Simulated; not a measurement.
# Cu4, a composed functional: a self-consistent calculation at fixed positions

Program: an electronic-structure code (development build), plane waves with its own PAW datasets. The cell is a known structure type with other elements put in, then strained and with its atoms displaced. It was generated, and needn't be a real material.

## Input

Lengths are in Å, energies in eV and positions fractional. Keys for the starting density, mixing and convergence are left out.

```yaml
crystal:
  lattice:
    - [1.416723, 2.344462, 0.024944]
    - [-1.33357, 2.296454, -0.010605]
    - [0.115119, 0.026808, 8.739708]
  atoms:
    - { symbol: Cu, position: [0.879805, 0.075417, 0.011598] }
    - { symbol: Cu, position: [0.081714, 0.93684, 0.484779] }
    - { symbol: Cu, position: [0.354934, 0.303629, 0.750109] }
    - { symbol: Cu, position: [0.680188, 0.581426, 0.248567] }
kpoints:
  mp_grid: { grid: [7, 8, 2], shift: [0.5, 0.5, 0.0] }
magnetization:
  spin_polarized: false
scf:
  occupations: { method: gaussian, width: 0.282 }
  lower_state_search: "off"
hamiltonian:
  pseudopotentials: { kind: paw }
  xc: { exchange: rpbe, correlation: pbe }
basis:
  ecutwfc: 420
```

## Result

- Free energy: -26521.0397 eV per cell, -6630.2599 eV per atom (its zero depends on the PAW datasets)
- Energy extrapolated to zero smearing: -26521.0065 eV per cell
- Valence electrons: 76
- k-points at the start of the run: 56
- Spin: not polarised

Electrons near each atom are the smooth valence density's integral over a sphere (radii in Å: Cu 1.40). The spheres may overlap, only waves up to 11 Å⁻¹ are summed, and the values aren't ionic charges.

| Atom | Electrons |
|---|---|
| Cu 1 | 18.46 |
| Cu 2 | 18.44 |
| Cu 3 | 18.35 |
| Cu 4 | 18.56 |

Long-wave Fourier components of the smooth valence density, as its integral over the cell times exp(-iG·r), in electrons:

| h k l | d, Å | Re | Im |
|---|---|---|---|
| 0 0 1 | 8.737 | 0.21 | -3.08 |
| 0 0 2 | 4.369 | -0.48 | 0.47 |
| 0 0 3 | 2.913 | -0.17 | -7.20 |
| 1 0 0 | 2.402 | 7.25 | 3.99 |
| 1 0 1 | 2.331 | 19.7 | 10.8 |
| 0 1 0 | 2.329 | 7.71 | -6.64 |
| 1 1 0 | 2.319 | 16.9 | 0.04 |
| 1 0 -1 | 2.301 | -23.2 | 18.9 |
| 0 1 -1 | 2.261 | -18.3 | -15.2 |
| 1 1 1 | 2.245 | -23.0 | -3.12 |
| 0 1 1 | 2.240 | 17.2 | -5.54 |
| 1 1 -1 | 2.239 | 22.1 | 12.6 |
| 0 0 4 | 2.184 | 47.1 | 1.44 |
| 1 0 2 | 2.128 | 33.6 | 1.77 |

This state isn't known to be the ground state.
